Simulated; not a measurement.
# Gd2In2Au4, r2SCAN +U: a self-consistent calculation at fixed positions

Program: an electronic-structure code (development build), plane waves with its own PAW datasets. The cell matches entry 1510413 of the Crystallography Open Database, at 0.998 times its volume per atom.

## Input

Lengths are in Å, energies in eV and positions fractional. Keys for the starting density, mixing and convergence are left out.

```yaml
crystal:
  lattice:
    - [3.46808601, 6.93617202, 3.46808601]
    - [3.46808601, 0.0, 3.46808601]
    - [-3.46808601, 0.0, 3.46808601]
  atoms:
    - { symbol: Gd, position: [0.0, 0.5, 0.5], spin: 7.0 }
    - { symbol: Gd, position: [0.5, 0.5, 0.0], spin: -7.0 }
    - { symbol: In, position: [0.0, 0.0, 0.0] }
    - { symbol: In, position: [0.5, 0.0, 0.5] }
    - { symbol: Au, position: [0.25, 0.25, 0.0] }
    - { symbol: Au, position: [0.75, 0.25, 0.5] }
    - { symbol: Au, position: [0.25, 0.75, 0.5] }
    - { symbol: Au, position: [0.75, 0.75, 0.0] }
kpoints:
  mp_grid: { grid: [3, 5, 4], shift: [0.0, 0.0, 0.5] }
magnetization:
  spin_polarized: true
scf:
  occupations: { method: methfessel_paxton, width: 0.1359 }
hamiltonian:
  pseudopotentials: { kind: paw }
  xc: r2scan
  hubbard:
    projectors: all-electron-ortho-atomic
    sites: [{ species: Gd, l: f, u_eff: 2.29 }]
basis:
  ecutwfc: 500
```

## Result

- Free energy: -82575.9093 eV per cell, -10321.9887 eV per atom (its zero depends on the PAW datasets)
- Energy extrapolated to zero smearing: -82575.9092 eV per cell
- Valence electrons: 138
- k-points at the start of the run: 16
- Spin: collinear
- Total spin moment of the cell: about 0.0 μB

Electrons near each atom are the smooth valence density's integral over a sphere (radii in Å: Gd 1.40, In 1.40, Au 1.40). The spheres may overlap, only waves up to 11 Å⁻¹ are summed, and the values aren't ionic charges. The spin moments are the program's own, from other spheres that don't overlap.

| Atom | Electrons | Spin moment, μB |
|---|---|---|
| Gd 1 | 15.73 | 7.10 |
| Gd 2 | 15.73 | -7.10 |
| In 3 | 11.47 | -0.01 |
| In 4 | 11.47 | 0.01 |
| Au 5 | 17.94 | 0.00 |
| Au 6 | 17.94 | 0.00 |
| Au 7 | 17.94 | 0.00 |
| Au 8 | 17.94 | 0.00 |

Long-wave Fourier components of the smooth valence density, as its integral over the cell times exp(-iG·r), in electrons:

| h k l | d, Å | Re | Im |
|---|---|---|---|
| 0 1 0 | 4.005 | -6.85 | 0.00 |
| 1 0 1 | 4.005 | -6.86 | 0.00 |
| 2 1 0 | 4.005 | -6.86 | 0.00 |
| 1 0 -1 | 4.005 | -6.86 | 0.00 |
| 1 1 1 | 3.468 | -12.5 | 0.00 |
| 1 1 -1 | 3.468 | -12.5 | 0.00 |
| 2 0 0 | 3.468 | -12.5 | 0.00 |
| 1 -1 1 | 2.452 | 67.2 | 0.00 |
| 0 0 2 | 2.452 | 67.2 | 0.00 |
| 1 -1 -1 | 2.452 | 67.2 | 0.00 |
| 2 2 0 | 2.452 | 67.2 | 0.00 |
| 3 1 1 | 2.452 | 67.2 | 0.00 |
| 3 1 -1 | 2.452 | 67.2 | 0.00 |
| 0 1 -2 | 2.091 | -3.74 | 0.00 |

This state isn't known to be the ground state.
